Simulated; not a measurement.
# TeI3Mn, a composed functional: a self-consistent calculation at fixed positions

Program: an electronic-structure code (development build), plane waves with its own PAW datasets. The cell is a known structure type with other elements put in, at an estimated volume. It was generated, and needn't be a real material.

## Input

Lengths are in Å, energies in eV and positions fractional. Keys for the starting density, mixing and convergence are left out.

```yaml
crystal:
  lattice:
    - [6.36645, 0.0, 0.0]
    - [0.0, 6.36645, 0.0]
    - [0.0, 0.0, 6.36645]
  atoms:
    - { symbol: Te, position: [0.5, 0.5, 0.5] }
    - { symbol: I, position: [0.0, 0.5, 0.5] }
    - { symbol: I, position: [0.5, 0.0, 0.5] }
    - { symbol: I, position: [0.5, 0.5, 0.0] }
    - { symbol: Mn, position: [0.0, 0.0, 0.0] }
kpoints:
  mp_grid: { grid: [3, 3, 3], shift: [0.0, 0.0, 0.0] }
magnetization:
  spin_polarized: false
scf:
  occupations: { method: fermi_dirac }
  lower_state_search: "off"
hamiltonian:
  pseudopotentials: { kind: paw }
  xc:
    exchange: { pbe: { weight: 1.0, kappa: 0.558, mu: 0.226 } }
    correlation: { pbe: { weight: 1.0, beta: 0.0792 } }
basis:
  ecutwfc: 420
```

## Result

- Free energy: -33378.5093 eV per cell, -6675.7019 eV per atom (its zero depends on the PAW datasets)
- Energy extrapolated to zero smearing: -33378.0400 eV per cell
- Valence electrons: 82
- k-points at the start of the run: 4
- Spin: not polarised

Electrons near each atom are the smooth valence density's integral over a sphere (radii in Å: Te 1.40, I 1.40, Mn 1.40). The spheres may overlap, only waves up to 11 Å⁻¹ are summed, and the values aren't ionic charges.

| Atom | Electrons |
|---|---|
| Te 1 | 13.82 |
| I 2 | 14.98 |
| I 3 | 14.98 |
| I 4 | 14.98 |
| Mn 5 | 13.57 |

Long-wave Fourier components of the smooth valence density, as its integral over the cell times exp(-iG·r), in electrons:

| h k l | d, Å | Re | Im |
|---|---|---|---|
| 0 0 1 | 6.367 | -15.3 | 0.00 |
| 0 1 0 | 6.367 | -15.3 | 0.00 |
| 1 0 0 | 6.367 | -15.3 | 0.00 |
| 0 1 1 | 4.502 | 11.1 | 0.00 |
| 0 1 -1 | 4.502 | 11.1 | 0.00 |
| 1 0 1 | 4.502 | 11.1 | 0.00 |
| 1 0 -1 | 4.502 | 11.1 | 0.00 |
| 1 1 0 | 4.502 | 11.1 | 0.00 |
| 1 -1 0 | 4.502 | 11.1 | 0.00 |
| 1 1 1 | 3.676 | 35.8 | 0.00 |
| 1 1 -1 | 3.676 | 35.8 | 0.00 |
| 1 -1 1 | 3.676 | 35.8 | 0.00 |
| 1 -1 -1 | 3.676 | 35.8 | 0.00 |
| 0 0 2 | 3.183 | 52.3 | 0.00 |

This state isn't known to be the ground state.
